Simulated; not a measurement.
# Ge2Th2O8, a composed functional: a self-consistent calculation at fixed positions

Program: an electronic-structure code (development build), plane waves with its own PAW datasets. The cell matches entry 1001686 of the Crystallography Open Database, at 1.024 times its volume per atom.

## Input

Lengths are in Å, energies in eV and positions fractional. Keys for the starting density, mixing and convergence are left out.

```yaml
crystal:
  lattice:
    - [-3.6430969, 3.6430969, 3.29491157]
    - [3.6430969, -3.6430969, 3.29491157]
    - [3.6430969, 3.6430969, -3.29491157]
  atoms:
    - { symbol: Ge, position: [0.5, 0.5, 0.0] }
    - { symbol: Ge, position: [0.25, 0.75, 0.5] }
    - { symbol: Th, position: [0.0, 0.0, 0.0] }
    - { symbol: Th, position: [0.75, 0.25, 0.5] }
    - { symbol: O, position: [0.5017, 0.3214, 0.1803] }
    - { symbol: O, position: [0.0714, 0.3911, 0.3197] }
    - { symbol: O, position: [0.1411, 0.3214, 0.8197] }
    - { symbol: O, position: [0.0714, 0.7517, 0.6803] }
    - { symbol: O, position: [0.2483, 0.9286, 0.3197] }
    - { symbol: O, position: [0.6786, 0.4983, 0.8197] }
    - { symbol: O, position: [0.6089, 0.9286, 0.6803] }
    - { symbol: O, position: [0.6786, 0.8589, 0.1803] }
kpoints:
  mp_grid: { grid: [4, 4, 4], shift: [0.0, 0.0, 0.0] }
magnetization:
  spin_polarized: false
scf:
  occupations: { method: fermi_dirac, width: 0.0705 }
  lower_state_search: "off"
hamiltonian:
  pseudopotentials: { kind: paw }
  xc: { exchange: { rpbe: 0.34, b88: 0.66 }, correlation: lda }
basis:
  ecutwfc: 420
```

## Result

- Free energy: -40065.6953 eV per cell, -3338.8079 eV per atom (its zero depends on the PAW datasets)
- Energy extrapolated to zero smearing: -40065.6953 eV per cell
- Valence electrons: 100
- k-points at the start of the run: 13
- Spin: not polarised

Electrons near each atom are the smooth valence density's integral over a sphere (radii in Å: Ge 1.40, Th 1.40, O 0.95). The spheres may overlap, only waves up to 11 Å⁻¹ are summed, and the values aren't ionic charges.

| Atom | Electrons |
|---|---|
| Ge 1 | 14.85 |
| Ge 2 | 14.85 |
| Th 3 | 8.50 |
| Th 4 | 8.50 |
| O 5 | 5.81 |
| O 6 | 5.81 |
| O 7 | 5.81 |
| O 8 | 5.81 |
| O 9 | 5.81 |
| O 10 | 5.81 |
| O 11 | 5.81 |
| O 12 | 5.81 |

Long-wave Fourier components of the smooth valence density, as its integral over the cell times exp(-iG·r), in electrons:

| h k l | d, Å | Re | Im |
|---|---|---|---|
| 0 1 0 | 4.887 | -5.28 | 5.28 |
| 0 1 -1 | 4.887 | -5.28 | -5.28 |
| 1 0 0 | 4.887 | -5.28 | -5.28 |
| 1 0 -1 | 4.887 | -5.28 | 5.28 |
| 1 -1 -1 | 3.643 | 38.6 | 0.00 |
| 1 -1 1 | 3.643 | 38.6 | 0.00 |
| 0 1 1 | 2.921 | -13.4 | -13.4 |
| 0 1 -2 | 2.921 | -13.4 | 13.4 |
| 1 0 1 | 2.921 | -13.4 | 13.4 |
| 1 0 -2 | 2.921 | -13.4 | -13.4 |
| 1 -2 0 | 2.921 | -13.4 | 13.4 |
| 1 -2 1 | 2.921 | -13.4 | -13.4 |
| 2 -1 0 | 2.921 | -13.4 | 13.4 |
| 2 -1 -1 | 2.921 | -13.4 | -13.4 |

This state isn't known to be the ground state.
